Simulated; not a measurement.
# Cs4Ga2As4, a composed functional: a self-consistent calculation at fixed positions

Program: an electronic-structure code (development build), plane waves with its own PAW datasets. The cell is a known structure type with other elements put in, at an estimated volume. It was generated, and needn't be a real material.

## Input

Lengths are in Å, energies in eV and positions fractional. Keys for the starting density, mixing and convergence are left out.

```yaml
crystal:
  lattice:
    - [0.0, 0.0, 6.901131]
    - [7.27383, -3.837656, 3.450566]
    - [7.27383, 3.837656, -3.450566]
  atoms:
    - { symbol: Cs, position: [0.34, 0.0129, 0.6929] }
    - { symbol: Cs, position: [0.66, 0.9871, 0.3071] }
    - { symbol: Cs, position: [0.16, 0.6929, 0.0129] }
    - { symbol: Cs, position: [0.84, 0.3071, 0.9871] }
    - { symbol: Ga, position: [0.25, 0.5, 0.5] }
    - { symbol: Ga, position: [0.75, 0.5, 0.5] }
    - { symbol: As, position: [0.3252, 0.773, 0.4234] }
    - { symbol: As, position: [0.6748, 0.227, 0.5766] }
    - { symbol: As, position: [0.1748, 0.4234, 0.773] }
    - { symbol: As, position: [0.8252, 0.5766, 0.227] }
kpoints:
  mp_grid: { grid: [4, 3, 3], shift: [0.0, 0.5, 0.5] }
magnetization:
  spin_polarized: false
scf:
  occupations: { method: fermi_dirac }
  lower_state_search: "off"
hamiltonian:
  pseudopotentials: { kind: paw }
  xc: { exchange: { slater: 0.16, rpw86: 0.84 }, correlation: pbe }
basis:
  ecutwfc: 420
```

## Result

- Free energy: -49763.7664 eV per cell, -4976.3766 eV per atom (its zero depends on the PAW datasets)
- Energy extrapolated to zero smearing: -49763.6131 eV per cell
- Valence electrons: 122
- k-points at the start of the run: 14
- Spin: not polarised

Electrons near each atom are the smooth valence density's integral over a sphere (radii in Å: Cs 1.40, Ga 1.40, As 1.40). The spheres may overlap, only waves up to 11 Å⁻¹ are summed, and the values aren't ionic charges.

| Atom | Electrons |
|---|---|
| Cs 1 | 6.67 |
| Cs 2 | 6.67 |
| Cs 3 | 6.67 |
| Cs 4 | 6.67 |
| Ga 5 | 11.95 |
| Ga 6 | 11.95 |
| As 7 | 13.93 |
| As 8 | 13.93 |
| As 9 | 13.93 |
| As 10 | 13.93 |

Long-wave Fourier components of the smooth valence density, as its integral over the cell times exp(-iG·r), in electrons:

| h k l | d, Å | Re | Im |
|---|---|---|---|
| 0 1 1 | 7.274 | 34.7 | 0.00 |
| 0 1 0 | 6.788 | -35.3 | 0.00 |
| 0 0 1 | 6.788 | -35.3 | 0.00 |
| 1 0 -2 | 4.193 | -24.8 | 0.00 |
| 1 1 1 | 4.193 | -24.8 | 0.00 |
| 1 2 0 | 4.193 | 24.8 | 0.00 |
| 1 -1 -1 | 4.193 | 24.8 | 0.00 |
| 0 1 2 | 4.100 | -24.2 | 0.00 |
| 0 2 1 | 4.100 | -24.2 | 0.00 |
| 0 1 -1 | 3.838 | -14.5 | 0.00 |
| 0 2 2 | 3.637 | -29.5 | 0.00 |
| 2 1 -1 | 3.451 | 40.0 | 0.00 |
| 0 2 0 | 3.394 | 12.4 | 0.00 |
| 0 0 2 | 3.394 | 12.4 | 0.00 |

This state isn't known to be the ground state.
